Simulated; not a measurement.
# F6CdPd, HSE06: a self-consistent calculation at fixed positions

Program: an electronic-structure code (development build), plane waves with its own PAW datasets. The cell is a known structure type with other elements put in, at an estimated volume. It was generated, and needn't be a real material.

## Input

Lengths are in Å, energies in eV and positions fractional. Keys for the starting density, mixing and convergence are left out.

```yaml
crystal:
  lattice:
    - [5.059463, 0.0, 0.0]
    - [-2.529732, 4.381625, 0.0]
    - [-2.529732, 1.460542, 4.81858]
  atoms:
    - { symbol: F, position: [0.248, 0.085, 0.787] }
    - { symbol: F, position: [0.915, 0.376, 0.787] }
    - { symbol: F, position: [0.624, 0.752, 0.787] }
    - { symbol: F, position: [0.752, 0.915, 0.213] }
    - { symbol: F, position: [0.085, 0.624, 0.213] }
    - { symbol: F, position: [0.376, 0.248, 0.213] }
    - { symbol: Cd, position: [0.5, 0.5, 0.5] }
    - { symbol: Pd, position: [0.0, 0.0, 0.0] }
kpoints:
  mp_grid: { grid: [3, 3, 2], shift: [0, 0, 0] }
magnetization:
  spin_polarized: false
scf:
  occupations: { method: fermi_dirac }
hamiltonian:
  pseudopotentials: { kind: paw }
  xc: hse06
basis:
  ecutwfc: 420
```

## Result

The hybrid ran on the mesh above. Its free energy and density were then corrected to a 4×4×4 mesh, by adding the change that a PBE run showed between the two meshes.

- Free energy: -20078.5593 eV per cell, -2509.8199 eV per atom (its zero depends on the PAW datasets)
- Valence electrons: 80
- k-points at the start of the run: 10
- Spin: not polarised

Electrons near each atom are the smooth valence density's integral over a sphere (radii in Å: F 0.96, Cd 1.40, Pd 1.40). The spheres may overlap, only waves up to 11 Å⁻¹ are summed, and the values aren't ionic charges.

| Atom | Electrons |
|---|---|
| F 1 | 6.76 |
| F 2 | 6.76 |
| F 3 | 6.76 |
| F 4 | 6.76 |
| F 5 | 6.76 |
| F 6 | 6.76 |
| Cd 7 | 18.65 |
| Pd 8 | 18.37 |

Long-wave Fourier components of the smooth valence density, as its integral over the cell times exp(-iG·r), in electrons:

| h k l | d, Å | Re | Im |
|---|---|---|---|
| 0 0 1 | 4.819 | 6.84 | 0.00 |
| 1 0 0 | 4.193 | -0.12 | 0.00 |
| 1 -1 -1 | 4.193 | -0.12 | 0.00 |
| 0 1 0 | 4.193 | -0.12 | 0.00 |
| 1 -1 0 | 3.747 | 30.9 | 0.00 |
| 0 1 1 | 3.747 | 30.9 | 0.00 |
| 1 0 -1 | 3.747 | 30.9 | 0.00 |
| 0 1 -1 | 2.788 | 21.6 | 0.00 |
| 1 0 1 | 2.788 | 21.6 | 0.00 |
| 1 -1 -2 | 2.788 | 21.6 | 0.00 |
| 2 -1 -1 | 2.530 | 7.29 | 0.00 |
| 1 1 0 | 2.530 | 7.29 | 0.00 |
| 1 -2 -1 | 2.530 | 7.29 | 0.00 |
| 1 0 -2 | 2.413 | -2.69 | 0.00 |

This state isn't known to be the ground state.
